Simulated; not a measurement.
# Ca4Ga4Pt4, r2SCAN: a self-consistent calculation at fixed positions

Program: an electronic-structure code (development build), plane waves with its own PAW datasets. The cell is a slab in vacuum. It was generated, and needn't be a real material.

## Input

Lengths are in Å, energies in eV and positions fractional. Keys for the starting density, mixing and convergence are left out.

```yaml
crystal:
  lattice:
    - [7.219269, 0.0, 0.0]
    - [0.004902, -7.52524, 0.0]
    - [0.0, 0.0, 19.34703585]
  atoms:
    - { symbol: Ca, position: [0.013046, 0.686459, 0.5572437] }
    - { symbol: Ca, position: [0.482034, 0.189336, 0.43934379] }
    - { symbol: Ca, position: [0.508166, 0.79926, 0.5551606] }
    - { symbol: Ca, position: [0.995857, 0.305343, 0.44421529] }
    - { symbol: Ga, position: [0.17192, 0.077623, 0.56065621] }
    - { symbol: Ga, position: [0.32826, 0.579109, 0.44416465] }
    - { symbol: Ga, position: [0.674418, 0.421388, 0.55490961] }
    - { symbol: Ga, position: [0.834329, 0.922644, 0.44322327] }
    - { symbol: Pt, position: [0.295542, 0.39473, 0.55709773] }
    - { symbol: Pt, position: [0.194886, 0.908935, 0.44050264] }
    - { symbol: Pt, position: [0.795968, 0.098912, 0.55599473] }
    - { symbol: Pt, position: [0.701391, 0.601483, 0.44311304] }
kpoints:
  mp_grid: { grid: [3, 3, 1], shift: [0.5, 0.5, 0.0] }
magnetization:
  spin_polarized: false
scf:
  occupations: { method: fermi_dirac }
  lower_state_search: "off"
hamiltonian:
  pseudopotentials: { kind: paw }
  xc: r2scan
efield:
  axis: 3
  dipole_correction: true
basis:
  ecutwfc: 500
```

## Result

- Free energy: -72599.0435 eV per cell, -6049.9203 eV per atom (its zero depends on the PAW datasets)
- Energy extrapolated to zero smearing: -72598.9669 eV per cell
- Valence electrons: 164
- k-points at the start of the run: 5
- Spin: not polarised

Electrons near each atom are the smooth valence density's integral over a sphere (radii in Å: Ca 1.40, Ga 1.40, Pt 1.40). The spheres may overlap, only waves up to 11 Å⁻¹ are summed, and the values aren't ionic charges.

| Atom | Electrons |
|---|---|
| Ca 1 | 8.40 |
| Ca 2 | 8.39 |
| Ca 3 | 8.41 |
| Ca 4 | 8.42 |
| Ga 5 | 11.96 |
| Ga 6 | 11.97 |
| Ga 7 | 12.00 |
| Ga 8 | 12.02 |
| Pt 9 | 16.97 |
| Pt 10 | 16.96 |
| Pt 11 | 16.96 |
| Pt 12 | 16.97 |

Long-wave Fourier components of the smooth valence density, as the integral over the cell of the density times exp(-iG·r), in electrons:

| h k l | d, Å | Re | Im |
|---|---|---|---|
| 0 0 1 | 19.347 | -151 | -0.35 |
| 0 0 2 | 9.674 | 117 | 0.54 |
| 0 1 0 | 7.525 | 0.65 | -0.93 |
| 1 0 0 | 7.219 | 1.30 | -0.96 |
| 0 1 1 | 7.013 | 10.1 | 0.27 |
| 0 1 -1 | 7.013 | -10.9 | 1.37 |
| 1 0 1 | 6.764 | -1.09 | 0.69 |
| 1 0 -1 | 6.764 | -1.20 | 0.57 |
| 0 0 3 | 6.449 | -69.0 | -0.48 |
| 0 1 2 | 5.940 | -19.3 | 0.44 |
| 0 1 -2 | 5.940 | 18.6 | -1.47 |
| 1 0 2 | 5.786 | 0.69 | 0.22 |
| 1 0 -2 | 5.786 | 0.79 | 0.25 |
| 1 1 0 | 5.211 | 21.6 | -0.78 |

This state isn't known to be the ground state.
